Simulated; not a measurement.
# O2LuAu, PBE: a self-consistent calculation at fixed positions

Program: an electronic-structure code (development build), plane waves with its own PAW datasets. The cell is a known structure type with other elements put in, then strained and with its atoms displaced. It was generated, and needn't be a real material.

## Input

Lengths are in Å, energies in eV and positions fractional. Keys for the starting density, mixing and convergence are left out.

```yaml
crystal:
  lattice:
    - [1.605073, 2.7794, -0.000746]
    - [-1.605743, 2.779787, -5.3e-05]
    - [-0.000916, -1.85382, 5.268548]
  atoms:
    - { symbol: O, position: [0.368997, 0.24455, 0.794712] }
    - { symbol: O, position: [0.819047, 0.714148, 0.254431] }
    - { symbol: Lu, position: [0.465054, 0.518157, 0.466205] }
    - { symbol: Au, position: [0.052206, 0.924893, 0.037823] }
kpoints:
  mp_grid: { grid: [7, 7, 4], shift: [0.0, 0.0, 0.0] }
magnetization:
  spin_polarized: false
scf:
  occupations: { method: fermi_dirac }
  lower_state_search: "off"
hamiltonian:
  pseudopotentials: { kind: paw }
  xc: pbe
basis:
  ecutwfc: 420
```

## Result

- Free energy: -29014.4741 eV per cell, -7253.6185 eV per atom (its zero depends on the PAW datasets)
- Energy extrapolated to zero smearing: -29014.4653 eV per cell
- Valence electrons: 56
- k-points at the start of the run: 99
- Spin: not polarised

Electrons near each atom are the smooth valence density's integral over a sphere (radii in Å: O 0.95, Lu 1.40, Au 1.40). The spheres may overlap, only waves up to 11 Å⁻¹ are summed, and the values aren't ionic charges.

| Atom | Electrons |
|---|---|
| O 1 | 5.65 |
| O 2 | 5.88 |
| Lu 3 | 23.43 |
| Au 4 | 18.31 |

Long-wave Fourier components of the smooth valence density, as its integral over the cell times exp(-iG·r), in electrons:

| h k l | d, Å | Re | Im |
|---|---|---|---|
| 0 0 1 | 5.268 | -4.15 | -8.50 |
| 0 1 0 | 2.739 | -7.34 | 6.63 |
| 1 0 0 | 2.738 | -6.73 | -6.37 |
| 1 1 -1 | 2.738 | -5.12 | 5.45 |
| 0 0 2 | 2.634 | 16.1 | 4.20 |
| 1 0 -1 | 2.623 | 18.8 | 2.62 |
| 0 1 -1 | 2.623 | 15.0 | -0.62 |
| 1 1 0 | 2.622 | 18.9 | 6.57 |
| 0 1 1 | 2.274 | 29.6 | 3.24 |
| 1 1 -2 | 2.274 | 27.5 | -0.40 |
| 1 0 1 | 2.273 | 25.2 | -3.42 |
| 1 0 -2 | 2.088 | -5.82 | 3.95 |
| 0 1 -2 | 2.088 | -7.62 | 12.5 |
| 1 1 1 | 2.087 | -6.69 | -3.54 |

This state isn't known to be the ground state.
